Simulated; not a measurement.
# B2La2N2Pd2, r2SCAN: a self-consistent calculation at fixed positions

Program: an electronic-structure code (development build), plane waves with its own PAW datasets. The cell is a known structure type with other elements put in, then strained and with its atoms displaced. It was generated, and needn't be a real material.

## Input

Lengths are in Å, energies in eV and positions fractional. Keys for the starting density, mixing and convergence are left out.

```yaml
crystal:
  lattice:
    - [3.607262, -0.008137, -0.037621]
    - [-0.008137, 3.693967, 0.017237]
    - [-0.077057, 0.035306, 7.708035]
  atoms:
    - { symbol: B, position: [0.744084, 0.737293, 0.444637] }
    - { symbol: B, position: [0.233417, 0.248807, 0.564464] }
    - { symbol: La, position: [0.240936, 0.253359, 0.175196] }
    - { symbol: La, position: [0.767313, 0.74312, 0.825925] }
    - { symbol: "N", position: [0.749293, 0.745369, 0.187245] }
    - { symbol: "N", position: [0.239731, 0.251484, 0.831296] }
    - { symbol: Pd, position: [0.747194, 0.267005, 0.502065] }
    - { symbol: Pd, position: [0.251465, 0.7437, 0.501939] }
kpoints:
  mp_grid: { grid: [5, 5, 3], shift: [0.0, 0.0, 0.5] }
magnetization:
  spin_polarized: false
scf:
  occupations: { method: fermi_dirac }
  lower_state_search: "off"
hamiltonian:
  pseudopotentials: { kind: paw }
  xc: r2scan
basis:
  ecutwfc: 500
```

## Result

- Free energy: -27582.8504 eV per cell, -3447.8563 eV per atom (its zero depends on the PAW datasets)
- Energy extrapolated to zero smearing: -27582.8172 eV per cell
- Valence electrons: 74
- k-points at the start of the run: 38
- Spin: not polarised

Electrons near each atom are the smooth valence density's integral over a sphere (radii in Å: B 1.15, La 1.40, N 1.02, Pd 1.40). The spheres may overlap, only waves up to 11 Å⁻¹ are summed, and the values aren't ionic charges.

| Atom | Electrons |
|---|---|
| B 1 | 4.25 |
| B 2 | 4.08 |
| La 3 | 8.34 |
| La 4 | 8.35 |
| N 5 | 4.78 |
| N 6 | 4.79 |
| Pd 7 | 18.87 |
| Pd 8 | 18.85 |

Long-wave Fourier components of the smooth valence density, as its integral over the cell times exp(-iG·r), in electrons:

| h k l | d, Å | Re | Im |
|---|---|---|---|
| 0 0 1 | 7.707 | -25.8 | 0.30 |
| 0 0 2 | 3.853 | 18.2 | -0.23 |
| 0 1 0 | 3.694 | -2.61 | 0.06 |
| 1 0 0 | 3.607 | 0.88 | -0.01 |
| 0 1 1 | 3.343 | 1.22 | -0.47 |
| 0 1 -1 | 3.319 | 2.28 | -0.47 |
| 1 0 -1 | 3.292 | 1.17 | -0.94 |
| 1 0 1 | 3.241 | 0.31 | 0.10 |
| 0 1 2 | 2.679 | -3.22 | -0.44 |
| 1 0 -2 | 2.660 | 1.07 | -0.67 |
| 0 1 -2 | 2.654 | 0.30 | -0.36 |
| 1 0 2 | 2.607 | -2.15 | -0.23 |
| 1 -1 0 | 2.586 | -6.16 | -0.78 |
| 1 1 0 | 2.575 | 6.19 | -1.07 |

This state isn't known to be the ground state.
